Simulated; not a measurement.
# Sm2S4Li2, PBE: a self-consistent calculation at fixed positions

Program: an electronic-structure code (development build), plane waves with its own PAW datasets. The cell is a known structure type with other elements put in, at an estimated volume. It was generated, and needn't be a real material.

## Input

Lengths are in Å, energies in eV and positions fractional. Keys for the starting density, mixing and convergence are left out.

```yaml
crystal:
  lattice:
    - [7.57839972, 0.0, 0.0]
    - [-1.89460042, 3.28154417, 0.0]
    - [-1.89460042, 1.0938451, 6.37593643]
  atoms:
    - { symbol: Sm, position: [0.0, 0.0, 0.0], spin: 2.0 }
    - { symbol: Sm, position: [0.5, 0.0, 0.0], spin: 2.0 }
    - { symbol: S, position: [0.128655, 0.74269, 0.77193] }
    - { symbol: S, position: [0.628655, 0.74269, 0.77193] }
    - { symbol: S, position: [0.371345, 0.25731, 0.22807] }
    - { symbol: S, position: [0.871345, 0.25731, 0.22807] }
    - { symbol: Li, position: [0.25, 0.5, 0.5] }
    - { symbol: Li, position: [0.75, 0.5, 0.5] }
kpoints:
  mp_grid: { grid: [3, 6, 3], shift: [0.5, 0.0, 0.5] }
magnetization:
  spin_polarized: true
scf:
  occupations: { method: fermi_dirac }
  lower_state_search: "off"
hamiltonian:
  pseudopotentials: { kind: paw }
  xc: pbe
total_charge: 2
basis:
  ecutwfc: 420
```

## Result

- Free energy: -20533.5439 eV per cell, -2566.6930 eV per atom (its zero depends on the PAW datasets)
- Valence electrons: 60
- Spin: collinear
- Total spin moment of the cell: about 8.2 μB

Electrons near each atom are the smooth valence density's integral over a sphere (radii in Å: Sm 1.40, S 1.32, Li 1.40). The spheres may overlap, only waves up to 11 Å⁻¹ are summed, and the values aren't ionic charges. The spin moments are the program's own, from other spheres that don't overlap.

| Atom | Electrons | Spin moment, μB |
|---|---|---|
| Sm 1 | 13.77 | 4.88 |
| Sm 2 | 13.77 | 4.88 |
| S 3 | 5.29 | -0.34 |
| S 4 | 5.29 | -0.34 |
| S 5 | 5.29 | -0.34 |
| S 6 | 5.29 | -0.34 |
| Li 7 | 2.37 | -0.02 |
| Li 8 | 2.37 | -0.02 |

Long-wave Fourier components of the smooth valence density, as its integral over the cell times exp(-iG·r), in electrons:

| h k l | d, Å | Re | Im |
|---|---|---|---|
| 0 0 1 | 6.376 | 24.7 | 0.00 |
| 0 1 0 | 3.234 | 14.1 | 0.00 |
| 2 -1 -1 | 3.234 | 14.1 | 0.00 |
| 2 0 0 | 3.234 | 14.1 | 0.00 |
| 0 0 2 | 3.188 | 10.9 | 0.00 |
| 0 1 1 | 3.104 | 10.4 | 0.00 |
| 2 -1 0 | 3.104 | 10.4 | 0.00 |
| 2 0 -1 | 3.104 | 10.4 | 0.00 |
| 0 1 -1 | 2.706 | 27.4 | 0.00 |
| 2 -1 -2 | 2.706 | 27.4 | 0.00 |
| 2 0 1 | 2.706 | 27.4 | 0.00 |
| 2 0 -2 | 2.491 | 8.91 | 0.00 |
| 0 1 2 | 2.491 | 8.91 | 0.00 |
| 2 -1 1 | 2.491 | 8.91 | 0.00 |

This state isn't known to be the ground state. An open f shell has many self-consistent states, and a run often ends in a higher one.
